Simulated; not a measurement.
# Cl4Be2, a composed functional: a self-consistent calculation at fixed positions

Program: an electronic-structure code (development build), plane waves with its own PAW datasets. The cell is a known structure type with other elements put in, then strained and with its atoms displaced. It was generated, and needn't be a real material.

## Input

Lengths are in Å, energies in eV and positions fractional. Keys for the starting density, mixing and convergence are left out.

```yaml
crystal:
  lattice:
    - [-0.048109, 0.01415, 5.340812]
    - [5.383346, 0.018007, -0.048029]
    - [2.732637, 5.012543, -2.681155]
  atoms:
    - { symbol: Cl, position: [0.064685, 0.141478, 0.225937] }
    - { symbol: Cl, position: [0.909862, 0.893348, 0.785461] }
    - { symbol: Cl, position: [0.411624, 0.344477, 0.787041] }
    - { symbol: Cl, position: [0.667222, 0.618126, 0.250014] }
    - { symbol: Be, position: [0.183018, 0.049953, 0.009263] }
    - { symbol: Be, position: [0.756588, 0.006163, 0.988515] }
kpoints:
  mp_grid: { grid: [2, 2, 2], shift: [0, 0, 0] }
magnetization:
  spin_polarized: false
scf:
  occupations: { method: fermi_dirac }
hamiltonian:
  pseudopotentials: { kind: paw }
  xc: { preset: r2scan0, exx: 0.154 }
basis:
  ecutwfc: 500
```

## Result

The hybrid ran on the mesh above. Its free energy and density were then corrected to a 4×4×4 mesh, by adding the change that an r2SCAN run showed between the two meshes.

- Free energy: -4528.5444 eV per cell, -754.7574 eV per atom (its zero depends on the PAW datasets)
- Valence electrons: 32
- k-points at the start of the run: 8
- Spin: not polarised

Electrons near each atom are the smooth valence density's integral over a sphere (radii in Å: Cl 1.28, Be 1.31). The spheres may overlap, only waves up to 11 Å⁻¹ are summed, and the values aren't ionic charges.

| Atom | Electrons |
|---|---|
| Cl 1 | 6.30 |
| Cl 2 | 6.28 |
| Cl 3 | 6.24 |
| Cl 4 | 6.20 |
| Be 5 | 2.00 |
| Be 6 | 2.20 |

Long-wave Fourier components of the smooth valence density, as its integral over the cell times exp(-iG·r), in electrons:

| h k l | d, Å | Re | Im |
|---|---|---|---|
| 0 0 1 | 5.011 | 5.50 | -0.29 |
| 0 1 1 | 4.755 | 3.43 | 0.62 |
| 0 1 0 | 4.729 | 2.44 | -1.92 |
| 1 0 0 | 4.723 | 2.56 | 2.77 |
| 1 0 -1 | 4.702 | -1.36 | 2.02 |
| 1 -1 -1 | 3.825 | 0.25 | 0.01 |
| 1 1 0 | 3.757 | 2.05 | 0.06 |
| 1 -1 -2 | 3.042 | -13.5 | -0.66 |
| 1 -1 0 | 3.039 | 13.8 | -1.14 |
| 1 1 1 | 3.018 | -12.8 | 2.21 |
| 1 1 -1 | 2.994 | 13.9 | -0.03 |
| 0 1 2 | 2.847 | -0.18 | 0.40 |
| 1 0 1 | 2.839 | 2.19 | -1.46 |
| 0 1 -1 | 2.830 | 0.68 | -1.87 |

This state isn't known to be the ground state.
